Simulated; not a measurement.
# ZrSi2, r2SCAN: a self-consistent calculation at fixed positions

Program: an electronic-structure code (development build), plane waves with its own PAW datasets. The cell is a known structure type with other elements put in, at an estimated volume. It was generated, and needn't be a real material.

## Input

Lengths are in Å, energies in eV and positions fractional. Keys for the starting density, mixing and convergence are left out.

```yaml
crystal:
  lattice:
    - [3.622249, 0.0, 0.0]
    - [-1.811124, 3.13696, 0.0]
    - [0.0, 0.0, 4.014467]
  atoms:
    - { symbol: Zr, position: [0.0, 0.0, 0.0] }
    - { symbol: Si, position: [0.3333, 0.6667, 0.5] }
    - { symbol: Si, position: [0.6666, 0.3333, 0.5] }
kpoints:
  mp_grid: { grid: [6, 6, 5], shift: [0.0, 0.0, 0.5] }
magnetization:
  spin_polarized: false
scf:
  occupations: { method: fermi_dirac }
  lower_state_search: "off"
hamiltonian:
  pseudopotentials: { kind: paw }
  xc: r2scan
basis:
  ecutwfc: 500
```

## Result

- Free energy: -5472.8510 eV per cell, -1824.2837 eV per atom (its zero depends on the PAW datasets)
- Energy extrapolated to zero smearing: -5472.8170 eV per cell
- Valence electrons: 20
- k-points at the start of the run: 39
- Spin: not polarised

Electrons near each atom are the smooth valence density's integral over a sphere (radii in Å: Zr 1.40, Si 1.40). The spheres may overlap, only waves up to 11 Å⁻¹ are summed, and the values aren't ionic charges.

| Atom | Electrons |
|---|---|
| Zr 1 | 10.10 |
| Si 2 | 4.41 |
| Si 3 | 4.41 |

Long-wave Fourier components of the smooth valence density, as its integral over the cell times exp(-iG·r), in electrons:

| h k l | d, Å | Re | Im |
|---|---|---|---|
| 0 0 1 | 4.014 | 3.76 | 0.00 |
| 0 1 0 | 3.137 | 4.94 | 0.00 |
| 1 0 0 | 3.137 | 4.94 | 0.00 |
| 1 -1 0 | 3.137 | 4.94 | 0.00 |
| 0 1 1 | 2.472 | 5.07 | 0.00 |
| 0 1 -1 | 2.472 | 5.07 | 0.00 |
| 1 0 1 | 2.472 | 5.07 | 0.00 |
| 1 0 -1 | 2.472 | 5.07 | 0.00 |
| 1 -1 1 | 2.472 | 5.07 | 0.00 |
| 1 -1 -1 | 2.472 | 5.07 | 0.00 |
| 0 0 2 | 2.007 | 3.25 | 0.00 |
| 1 1 0 | 1.811 | 2.23 | 0.00 |
| 1 -2 0 | 1.811 | 2.23 | 0.00 |
| 2 -1 0 | 1.811 | 2.23 | 0.00 |

This state isn't known to be the ground state.
